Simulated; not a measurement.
# S4PInCd, r2SCAN: a self-consistent calculation at fixed positions

Program: an electronic-structure code (development build), plane waves with its own PAW datasets. The cell is a known structure type with other elements put in, at an estimated volume. It was generated, and needn't be a real material.

## Input

Lengths are in Å, energies in eV and positions fractional. Keys for the starting density, mixing and convergence are left out.

```yaml
crystal:
  lattice:
    - [3.955497, 0.0, 0.0]
    - [-1.977749, 3.425561, 0.0]
    - [0.0, 0.0, 12.856628]
  atoms:
    - { symbol: S, position: [0.0, 0.0, 0.342] }
    - { symbol: S, position: [0.3333, 0.6667, 0.102] }
    - { symbol: P, position: [0.3333, 0.6667, 0.286] }
    - { symbol: In, position: [0.3333, 0.6667, 0.804] }
    - { symbol: Cd, position: [0.0, 0.0, 0.537] }
    - { symbol: S, position: [0.6667, 0.3333, 0.923] }
    - { symbol: S, position: [0.3333, 0.6667, 0.611] }
kpoints:
  mp_grid: { grid: [5, 5, 2], shift: [0.0, 0.0, 0.0] }
magnetization:
  spin_polarized: false
scf:
  occupations: { method: fermi_dirac }
  lower_state_search: "off"
hamiltonian:
  pseudopotentials: { kind: paw }
  xc: r2scan
basis:
  ecutwfc: 500
```

## Result

- Free energy: -18262.2869 eV per cell, -2608.8981 eV per atom (its zero depends on the PAW datasets)
- Energy extrapolated to zero smearing: -18262.2518 eV per cell
- Valence electrons: 62
- k-points at the start of the run: 18
- Spin: not polarised

Electrons near each atom are the smooth valence density's integral over a sphere (radii in Å: S 1.32, P 1.39, In 1.40, Cd 1.40). The spheres may overlap, only waves up to 11 Å⁻¹ are summed, and the values aren't ionic charges.

| Atom | Electrons |
|---|---|
| S 1 | 5.36 |
| S 2 | 4.99 |
| P 3 | 4.28 |
| In 4 | 11.30 |
| Cd 5 | 18.84 |
| S 6 | 5.05 |
| S 7 | 5.48 |

Long-wave Fourier components of the smooth valence density, as its integral over the cell times exp(-iG·r), in electrons:

| h k l | d, Å | Re | Im |
|---|---|---|---|
| 0 0 1 | 12.857 | -13.6 | 9.72 |
| 0 0 2 | 6.428 | 7.10 | -0.53 |
| 0 0 3 | 4.285 | -13.8 | 10.5 |
| 1 -1 0 | 3.426 | 7.74 | 11.8 |
| 0 1 0 | 3.426 | 7.76 | 11.8 |
| 1 0 0 | 3.426 | 7.76 | -11.8 |
| 1 -1 1 | 3.310 | -21.9 | -3.33 |
| 1 -1 -1 | 3.310 | -14.1 | 2.55 |
| 0 1 1 | 3.310 | -21.9 | -3.32 |
| 0 1 -1 | 3.310 | -14.1 | 2.55 |
| 1 0 1 | 3.310 | -14.1 | -2.55 |
| 1 0 -1 | 3.310 | -21.9 | 3.32 |
| 0 0 4 | 3.214 | 2.53 | -22.6 |
| 1 -1 2 | 3.023 | 15.0 | -11.6 |

This state isn't known to be the ground state.
